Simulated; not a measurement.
# Ge2LuRb, PBE: a self-consistent calculation at fixed positions

Program: an electronic-structure code (development build), plane waves with its own PAW datasets. The cell is a known structure type with other elements put in, at an estimated volume. It was generated, and needn't be a real material.

## Input

Lengths are in Å, energies in eV and positions fractional. Keys for the starting density, mixing and convergence are left out.

```yaml
crystal:
  lattice:
    - [3.902636, 0.0, 0.0]
    - [-1.951318, 3.379786, 0.0]
    - [0.0, -2.253188, 7.43908]
  atoms:
    - { symbol: Ge, position: [0.23179, 0.46358, 0.69537] }
    - { symbol: Ge, position: [0.76821, 0.53642, 0.30463] }
    - { symbol: Lu, position: [0.5, 0.0, 0.5] }
    - { symbol: Rb, position: [0.0, 0.0, 0.0] }
kpoints:
  mp_grid: { grid: [5, 6, 3], shift: [0.0, 0.5, 0.5] }
magnetization:
  spin_polarized: false
scf:
  occupations: { method: fermi_dirac }
  lower_state_search: "off"
hamiltonian:
  pseudopotentials: { kind: paw }
  xc: pbe
basis:
  ecutwfc: 420
```

## Result

- Free energy: -26588.5228 eV per cell, -6647.1307 eV per atom (its zero depends on the PAW datasets)
- Energy extrapolated to zero smearing: -26588.4473 eV per cell
- Valence electrons: 62
- k-points at the start of the run: 45
- Spin: not polarised

Electrons near each atom are the smooth valence density's integral over a sphere (radii in Å: Ge 1.40, Lu 1.40, Rb 1.40). The spheres may overlap, only waves up to 11 Å⁻¹ are summed, and the values aren't ionic charges.

| Atom | Electrons |
|---|---|
| Ge 1 | 13.01 |
| Ge 2 | 13.01 |
| Lu 3 | 23.23 |
| Rb 4 | 7.59 |

Long-wave Fourier components of the smooth valence density, as its integral over the cell times exp(-iG·r), in electrons:

| h k l | d, Å | Re | Im |
|---|---|---|---|
| 0 0 1 | 7.439 | -24.3 | 0.00 |
| 0 0 2 | 3.720 | 7.58 | 0.00 |
| 0 1 -1 | 3.342 | -11.1 | 0.00 |
| 1 0 0 | 3.342 | -11.1 | 0.00 |
| 1 -1 0 | 3.342 | -11.1 | 0.00 |
| 0 1 0 | 3.235 | 2.89 | 0.00 |
| 1 0 -1 | 3.235 | 2.90 | 0.00 |
| 1 -1 1 | 3.235 | 2.89 | 0.00 |
| 0 1 -2 | 2.891 | 37.7 | 0.00 |
| 1 0 1 | 2.891 | 37.7 | 0.00 |
| 1 -1 -1 | 2.891 | 37.7 | 0.00 |
| 0 1 1 | 2.695 | -2.65 | 0.00 |
| 1 0 -2 | 2.695 | -2.65 | 0.00 |
| 1 -1 2 | 2.695 | -2.65 | 0.00 |

This state isn't known to be the ground state.
